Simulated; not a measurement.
# Ni6Ca6Li, a composed functional: a self-consistent calculation at fixed positions

Program: an electronic-structure code (development build), plane waves with its own PAW datasets. The cell is a known structure type with other elements put in, then strained and with its atoms displaced. It was generated, and needn't be a real material.

## Input

Lengths are in Å, energies in eV and positions fractional. Keys for the starting density, mixing and convergence are left out.

```yaml
crystal:
  lattice:
    - [5.585812, -0.241955, -0.0895]
    - [-3.002445, 4.852993, -0.01185]
    - [-0.137034, -0.100067, 8.288241]
  atoms:
    - { symbol: Ni, position: [0.495659, 0.992012, 0.250925] }
    - { symbol: Ni, position: [0.499806, 0.501473, 0.246725] }
    - { symbol: Ni, position: [0.9991, 0.497623, 0.251443] }
    - { symbol: Ni, position: [0.009358, 0.501887, 0.744617] }
    - { symbol: Ni, position: [0.501543, 0.499151, 0.744309] }
    - { symbol: Ni, position: [0.49877, 0.003115, 0.74756] }
    - { symbol: Ca, position: [0.994867, 0.995947, 0.332015] }
    - { symbol: Ca, position: [0.996012, 0.002652, 0.664303] }
    - { symbol: Ca, position: [0.334903, 0.66462, 0.502671] }
    - { symbol: Ca, position: [0.66182, 0.331574, 0.496994] }
    - { symbol: Li, position: [0.998663, 0.995646, 0.996494] }
    - { symbol: Ca, position: [0.32606, 0.66627, 0.001264] }
    - { symbol: Ca, position: [0.663715, 0.330144, 0.997326] }
kpoints:
  mp_grid: { grid: [4, 4, 2], shift: [0.5, 0.0, 0.5] }
magnetization:
  spin_polarized: false
scf:
  occupations: { method: gaussian, width: 0.1602 }
  lower_state_search: "off"
hamiltonian:
  pseudopotentials: { kind: paw }
  xc:
    exchange: { pbe: { weight: 1.0, kappa: 1.26, mu: 0.2441 } }
    correlation: pbe
basis:
  ecutwfc: 420
```

## Result

- Free energy: -46286.6150 eV per cell, -3560.5088 eV per atom (its zero depends on the PAW datasets)
- Energy extrapolated to zero smearing: -46286.5880 eV per cell
- Valence electrons: 171
- k-points at the start of the run: 16
- Spin: not polarised

Electrons near each atom are the smooth valence density's integral over a sphere (radii in Å: Ni 1.38, Ca 1.40, Li 1.40). The spheres may overlap, only waves up to 11 Å⁻¹ are summed, and the values aren't ionic charges.

| Atom | Electrons |
|---|---|
| Ni 1 | 17.65 |
| Ni 2 | 17.58 |
| Ni 3 | 17.67 |
| Ni 4 | 17.68 |
| Ni 5 | 17.59 |
| Ni 6 | 17.65 |
| Ca 7 | 8.69 |
| Ca 8 | 8.70 |
| Ca 9 | 9.00 |
| Ca 10 | 8.98 |
| Li 11 | 2.58 |
| Ca 12 | 8.89 |
| Ca 13 | 8.88 |

Long-wave Fourier components of the smooth valence density, as its integral over the cell times exp(-iG·r), in electrons:

| h k l | d, Å | Re | Im |
|---|---|---|---|
| 0 0 1 | 8.283 | -7.75 | 0.00 |
| 1 -1 0 | 4.991 | -30.1 | 0.95 |
| 0 1 0 | 4.717 | -29.7 | 0.46 |
| 1 0 0 | 4.620 | -29.7 | -1.13 |
| 1 -1 -1 | 4.307 | -5.05 | -0.36 |
| 1 -1 1 | 4.243 | -4.39 | -0.43 |
| 0 1 -1 | 4.146 | -5.23 | 0.07 |
| 0 0 2 | 4.141 | -69.4 | -2.73 |
| 1 0 -1 | 4.107 | -5.14 | -0.21 |
| 0 1 1 | 4.054 | -3.00 | 0.01 |
| 1 0 1 | 3.966 | -3.76 | -0.38 |
| 1 -1 -2 | 3.214 | 11.4 | -0.21 |
| 1 -1 2 | 3.161 | 13.0 | -1.68 |
| 0 1 -2 | 3.153 | 11.8 | -2.45 |

This state isn't known to be the ground state.
